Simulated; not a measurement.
# Pb3Y, HSE06 with spin-orbit coupling: a self-consistent calculation at fixed positions

Program: an electronic-structure code (development build), plane waves with its own PAW datasets. The cell is strained, with displaced atoms. It was generated, and needn't be a real material.

## Input

Lengths are in Å, energies in eV and positions fractional. Keys for the starting density, mixing and convergence are left out.

```yaml
crystal:
  lattice:
    - [4.986892, -0.078755, 0.082475]
    - [-0.078755, 4.889085, -0.063992]
    - [0.082475, -0.063992, 4.72431]
  atoms:
    - { symbol: Pb, position: [0.992556, 0.50057, 0.475946] }
    - { symbol: Pb, position: [0.495858, 0.025046, 0.466269] }
    - { symbol: Pb, position: [0.491679, 0.50697, 0.998817] }
    - { symbol: "Y", position: [0.989618, 0.003276, 0.998873] }
kpoints:
  mp_grid: { grid: [2, 2, 2], shift: [0, 0, 0] }
magnetization:
  noncollinear: true
  spin_orbit: true
scf:
  occupations: { method: fermi_dirac, width: 0.0246 }
hamiltonian:
  pseudopotentials: { kind: paw_fr }
  xc: hse06
basis:
  ecutwfc: 420
```

## Result

The hybrid ran on the mesh above. Its free energy and density were then corrected to a 4×4×4 mesh, by adding the change that a PBE run showed between the two meshes.

- Free energy: -39613.9625 eV per cell, -9903.4906 eV per atom (its zero depends on the PAW datasets)
- Valence electrons: 53
- k-points at the start of the run: 8
- Spin: spinor wavefunctions, with every site's spin moment under 0.01 μB

Electrons near each atom are the smooth valence density's integral over a sphere (radii in Å: Pb 1.40, Y 1.40). The spheres may overlap, only waves up to 11 Å⁻¹ are summed, and the values aren't ionic charges.

| Atom | Electrons |
|---|---|
| Pb 1 | 12.10 |
| Pb 2 | 12.10 |
| Pb 3 | 12.10 |
| Y 4 | 8.72 |

Long-wave Fourier components of the smooth valence density, as its integral over the cell times exp(-iG·r), in electrons:

| h k l | d, Å | Re | Im |
|---|---|---|---|
| 1 0 0 | 4.983 | -2.96 | 0.17 |
| 0 1 0 | 4.886 | -3.07 | -1.34 |
| 0 0 1 | 4.721 | -2.55 | -3.70 |
| 1 -1 0 | 3.544 | -2.61 | -0.67 |
| 1 0 1 | 3.486 | -2.76 | 0.23 |
| 0 1 -1 | 3.440 | -2.20 | 2.07 |
| 1 1 0 | 3.436 | -2.63 | 1.08 |
| 1 0 -1 | 3.371 | -2.79 | -0.68 |
| 0 1 1 | 3.352 | -2.76 | 0.97 |
| 1 -1 1 | 2.894 | 25.8 | 5.42 |
| 1 1 1 | 2.784 | 25.2 | 2.23 |
| 1 -1 -1 | 2.778 | 25.2 | 0.10 |
| 1 1 -1 | 2.772 | 24.8 | -2.85 |
| 2 0 0 | 2.491 | 22.0 | 2.03 |

This state isn't known to be the ground state.
